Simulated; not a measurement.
# Rh3EuGa, r2SCAN: a self-consistent calculation at fixed positions

Program: an electronic-structure code (development build), plane waves with its own PAW datasets. The cell is a known structure type with other elements put in, then strained and with its atoms displaced. It was generated, and needn't be a real material.

## Input

Lengths are in Å, energies in eV and positions fractional. Keys for the starting density, mixing and convergence are left out.

```yaml
crystal:
  lattice:
    - [4.483786, -0.007971, -0.109202]
    - [-0.007971, 4.514578, -0.043586]
    - [-0.109202, -0.043586, 4.264773]
  atoms:
    - { symbol: Rh, position: [0.97693, 0.462524, 0.502957] }
    - { symbol: Rh, position: [0.433103, 0.966989, 0.553841] }
    - { symbol: Rh, position: [0.503537, 0.487899, 0.974155] }
    - { symbol: Eu, position: [0.038953, 0.998989, 0.069957] }
    - { symbol: Ga, position: [0.482044, 0.500582, 0.455504] }
kpoints:
  mp_grid: { grid: [4, 4, 4], shift: [0.0, 0.0, 0.5] }
magnetization:
  spin_polarized: false
scf:
  occupations: { method: fermi_dirac }
  lower_state_search: standard
hamiltonian:
  pseudopotentials: { kind: paw }
  xc: r2scan
basis:
  ecutwfc: 500
```

## Result

- Free energy: -31808.8602 eV per cell, -6361.7720 eV per atom (its zero depends on the PAW datasets)
- Energy extrapolated to zero smearing: -31808.7945 eV per cell
- Valence electrons: 81
- k-points at the start of the run: 32
- Spin: not polarised

Electrons near each atom are the smooth valence density's integral over a sphere (radii in Å: Rh 1.40, Eu 1.40, Ga 1.40). The spheres may overlap, only waves up to 11 Å⁻¹ are summed, and the values aren't ionic charges.

| Atom | Electrons |
|---|---|
| Rh 1 | 16.44 |
| Rh 2 | 16.52 |
| Rh 3 | 16.66 |
| Eu 4 | 14.76 |
| Ga 5 | 13.98 |

Long-wave Fourier components of the smooth valence density, as its integral over the cell times exp(-iG·r), in electrons:

| h k l | d, Å | Re | Im |
|---|---|---|---|
| 0 1 0 | 4.514 | -11.8 | -1.30 |
| 1 0 0 | 4.479 | -11.1 | -7.64 |
| 0 0 1 | 4.260 | -11.9 | -1.35 |
| 1 -1 0 | 3.186 | 8.00 | -3.89 |
| 1 1 0 | 3.173 | 10.7 | -11.6 |
| 1 0 -1 | 3.167 | 5.05 | 8.33 |
| 0 1 -1 | 3.130 | 8.00 | -0.38 |
| 0 1 1 | 3.068 | 6.82 | -0.40 |
| 1 0 1 | 3.013 | 5.16 | -4.56 |
| 1 1 -1 | 2.607 | 23.3 | 13.5 |
| 1 -1 -1 | 2.578 | 26.0 | 4.67 |
| 1 -1 1 | 2.526 | 25.7 | -9.80 |
| 1 1 1 | 2.486 | 24.2 | -0.30 |
| 0 2 0 | 2.257 | 36.8 | 8.07 |

This state isn't known to be the ground state.
